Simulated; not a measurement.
# Na4Mg2Sn2, r2SCAN: a self-consistent calculation at fixed positions

Program: an electronic-structure code (development build), plane waves with its own PAW datasets. The cell is a slab in vacuum. It was generated, and needn't be a real material.

## Input

Lengths are in Å, energies in eV and positions fractional. Keys for the starting density, mixing and convergence are left out.

```yaml
crystal:
  lattice:
    - [9.977096, 0.0, 0.0]
    - [-0.222541, -5.115866, 0.0]
    - [0.0, 0.0, 20.32738683]
  atoms:
    - { symbol: Na, position: [0.589894, 0.375307, 0.50587499] }
    - { symbol: Na, position: [0.084817, 0.89734, 0.58184492] }
    - { symbol: Na, position: [0.941385, 0.443679, 0.496637] }
    - { symbol: Na, position: [0.394536, 0.942123, 0.57084528] }
    - { symbol: Mg, position: [0.227279, 0.976381, 0.43113318] }
    - { symbol: Mg, position: [0.749457, 0.907159, 0.41815508] }
    - { symbol: Sn, position: [0.240864, 0.449616, 0.51925654] }
    - { symbol: Sn, position: [0.730758, 0.931908, 0.57545189] }
kpoints:
  mp_grid: { grid: [2, 4, 1], shift: [0.0, 0.0, 0.0] }
magnetization:
  spin_polarized: false
scf:
  occupations: { method: fermi_dirac }
  lower_state_search: "off"
hamiltonian:
  pseudopotentials: { kind: paw }
  xc: r2scan
efield:
  axis: 3
  dipole_correction: true
basis:
  ecutwfc: 500
```

## Result

- Free energy: -21881.7491 eV per cell, -2735.2186 eV per atom (its zero depends on the PAW datasets)
- Energy extrapolated to zero smearing: -21881.6525 eV per cell
- Valence electrons: 84
- k-points at the start of the run: 6
- Spin: not polarised

Electrons near each atom are the smooth valence density's integral over a sphere (radii in Å: Na 1.40, Mg 1.40, Sn 1.40). The spheres may overlap, only waves up to 11 Å⁻¹ are summed, and the values aren't ionic charges.

| Atom | Electrons |
|---|---|
| Na 1 | 8.24 |
| Na 2 | 8.21 |
| Na 3 | 8.23 |
| Na 4 | 8.24 |
| Mg 5 | 8.65 |
| Mg 6 | 8.67 |
| Sn 7 | 12.22 |
| Sn 8 | 12.09 |

Long-wave Fourier components of the smooth valence density, as its integral over the cell times exp(-iG·r), in electrons:

| h k l | d, Å | Re | Im |
|---|---|---|---|
| 0 0 1 | 20.327 | -77.2 | 7.34 |
| 0 0 2 | 10.164 | 59.1 | -13.0 |
| 1 0 0 | 9.968 | 1.86 | -1.86 |
| 1 0 1 | 8.950 | -1.06 | 1.64 |
| 1 0 -1 | 8.950 | -2.16 | 3.48 |
| 1 0 2 | 7.117 | -0.09 | -2.35 |
| 1 0 -2 | 7.117 | 2.05 | -6.04 |
| 0 0 3 | 6.776 | -35.1 | 15.7 |
| 1 0 3 | 5.604 | 1.27 | 2.92 |
| 1 0 -3 | 5.604 | -1.73 | 8.46 |
| 0 1 0 | 5.116 | 15.3 | 6.22 |
| 0 0 4 | 5.082 | 11.8 | -15.4 |
| 2 0 0 | 4.984 | -24.0 | -7.46 |
| 0 1 1 | 4.961 | -13.3 | -1.61 |

This state isn't known to be the ground state.
